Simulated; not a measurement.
# Rh2K2Mn2, HSE06: a self-consistent calculation at fixed positions

Program: an electronic-structure code (development build), plane waves with its own PAW datasets. The cell is a known structure type with other elements put in, at an estimated volume. It was generated, and needn't be a real material.

## Input

Lengths are in Å, energies in eV and positions fractional. Keys for the starting density, mixing and convergence are left out.

```yaml
crystal:
  lattice:
    - [4.282765, 0.0, 0.0]
    - [0.0, 4.282765, 0.0]
    - [0.0, 0.0, 7.659371]
  atoms:
    - { symbol: Rh, position: [0.0, 0.5, 0.178] }
    - { symbol: Rh, position: [0.5, 0.0, 0.822] }
    - { symbol: K, position: [0.0, 0.5, 0.646] }
    - { symbol: K, position: [0.5, 0.0, 0.354] }
    - { symbol: Mn, position: [0.0, 0.0, 0.0] }
    - { symbol: Mn, position: [0.5, 0.5, 0.0] }
kpoints:
  mp_grid: { grid: [3, 3, 1], shift: [0, 0, 0] }
magnetization:
  spin_polarized: false
scf:
  occupations: { method: cold, width: 0.0159 }
hamiltonian:
  pseudopotentials: { kind: paw }
  xc: hse06
basis:
  ecutwfc: 420
```

## Result

The hybrid ran on the mesh above. Its free energy and density were then corrected to a 4×4×3 mesh, by adding the change that a PBE run showed between the two meshes.

- Free energy: -23673.8714 eV per cell, -3945.6452 eV per atom (its zero depends on the PAW datasets)
- Valence electrons: 82
- k-points at the start of the run: 3
- Spin: not polarised

Electrons near each atom are the smooth valence density's integral over a sphere (radii in Å: Rh 1.40, K 1.40, Mn 1.40). The spheres may overlap, only waves up to 11 Å⁻¹ are summed, and the values aren't ionic charges.

| Atom | Electrons |
|---|---|
| Rh 1 | 16.28 |
| Rh 2 | 16.28 |
| K 3 | 7.89 |
| K 4 | 7.89 |
| Mn 5 | 14.31 |
| Mn 6 | 14.31 |

Long-wave Fourier components of the smooth valence density, as its integral over the cell times exp(-iG·r), in electrons:

| h k l | d, Å | Re | Im |
|---|---|---|---|
| 0 0 1 | 7.659 | 32.4 | 0.00 |
| 0 0 2 | 3.830 | 4.48 | 0.00 |
| 0 1 1 | 3.738 | 0.00 | 13.1 |
| 0 1 -1 | 3.738 | 0.00 | -13.1 |
| 1 0 1 | 3.738 | 0.00 | -13.1 |
| 1 0 -1 | 3.738 | 0.00 | 13.1 |
| 1 1 0 | 3.028 | -11.1 | 0.00 |
| 1 -1 0 | 3.028 | -11.1 | 0.00 |
| 0 1 2 | 2.855 | 0.00 | 25.5 |
| 0 1 -2 | 2.855 | 0.00 | -25.5 |
| 1 0 2 | 2.855 | 0.00 | -25.5 |
| 1 0 -2 | 2.855 | 0.00 | 25.5 |
| 1 1 1 | 2.816 | 16.8 | 0.00 |
| 1 1 -1 | 2.816 | 16.8 | 0.00 |

This state isn't known to be the ground state.
